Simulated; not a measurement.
# Ga4O2N4, PBE: a self-consistent calculation at fixed positions

Program: an electronic-structure code (development build), plane waves with its own PAW datasets. The cell is a known structure type with other elements put in, at an estimated volume. It was generated, and needn't be a real material.

## Input

Lengths are in Å, energies in eV and positions fractional. Keys for the starting density, mixing and convergence are left out.

```yaml
crystal:
  lattice:
    - [4.535178, 2.794273, 0.0]
    - [4.535178, -2.794273, 0.0]
    - [0.0, 0.0, -4.927583]
  atoms:
    - { symbol: Ga, position: [0.3305, 0.0281, 0.7202] }
    - { symbol: Ga, position: [0.6695, 0.9719, 0.2202] }
    - { symbol: Ga, position: [0.9719, 0.6695, 0.7202] }
    - { symbol: Ga, position: [0.0281, 0.3305, 0.2202] }
    - { symbol: O, position: [0.218, 0.782, 0.77] }
    - { symbol: O, position: [0.782, 0.218, 0.27] }
    - { symbol: "N", position: [0.3449, 0.0869, 0.3638] }
    - { symbol: "N", position: [0.6551, 0.9131, 0.8638] }
    - { symbol: "N", position: [0.9131, 0.6551, 0.3638] }
    - { symbol: "N", position: [0.0869, 0.3449, 0.8638] }
kpoints:
  mp_grid: { grid: [4, 4, 4], shift: [0.5, 0.5, 0.0] }
magnetization:
  spin_polarized: false
scf:
  occupations: { method: fermi_dirac, width: 0.1229 }
  lower_state_search: "off"
hamiltonian:
  pseudopotentials: { kind: paw }
  xc: pbe
basis:
  ecutwfc: 420
```

## Result

- Free energy: -17792.2935 eV per cell, -1779.2294 eV per atom (its zero depends on the PAW datasets)
- Energy extrapolated to zero smearing: -17792.0524 eV per cell
- Valence electrons: 84
- k-points at the start of the run: 18
- Spin: not polarised

Electrons near each atom are the smooth valence density's integral over a sphere (radii in Å: Ga 1.40, O 0.95, N 1.02). The spheres may overlap, only waves up to 11 Å⁻¹ are summed, and the values aren't ionic charges.

| Atom | Electrons |
|---|---|
| Ga 1 | 14.63 |
| Ga 2 | 14.63 |
| Ga 3 | 14.63 |
| Ga 4 | 14.63 |
| O 5 | 5.85 |
| O 6 | 5.85 |
| N 7 | 5.21 |
| N 8 | 5.21 |
| N 9 | 5.21 |
| N 10 | 5.21 |

Long-wave Fourier components of the smooth valence density, as its integral over the cell times exp(-iG·r), in electrons:

| h k l | d, Å | Re | Im |
|---|---|---|---|
| 0 1 0 | 4.758 | 15.5 | 0.00 |
| 1 0 0 | 4.758 | 15.5 | 0.00 |
| 1 1 0 | 4.535 | -31.8 | 0.00 |
| 0 1 1 | 3.423 | -20.8 | -2.85 |
| 0 1 -1 | 3.423 | 20.8 | -2.85 |
| 1 0 1 | 3.423 | 20.8 | 2.85 |
| 1 0 -1 | 3.423 | -20.8 | 2.85 |
| 1 -1 0 | 2.794 | -19.7 | 0.00 |
| 1 2 0 | 2.659 | -22.7 | 0.00 |
| 2 1 0 | 2.659 | -22.7 | 0.00 |
| 0 0 2 | 2.464 | -39.1 | 1.51 |
| 1 -1 1 | 2.431 | 24.2 | 12.7 |
| 1 -1 -1 | 2.431 | -24.2 | 12.7 |
| 0 2 0 | 2.379 | 0.10 | 0.00 |

This state isn't known to be the ground state.
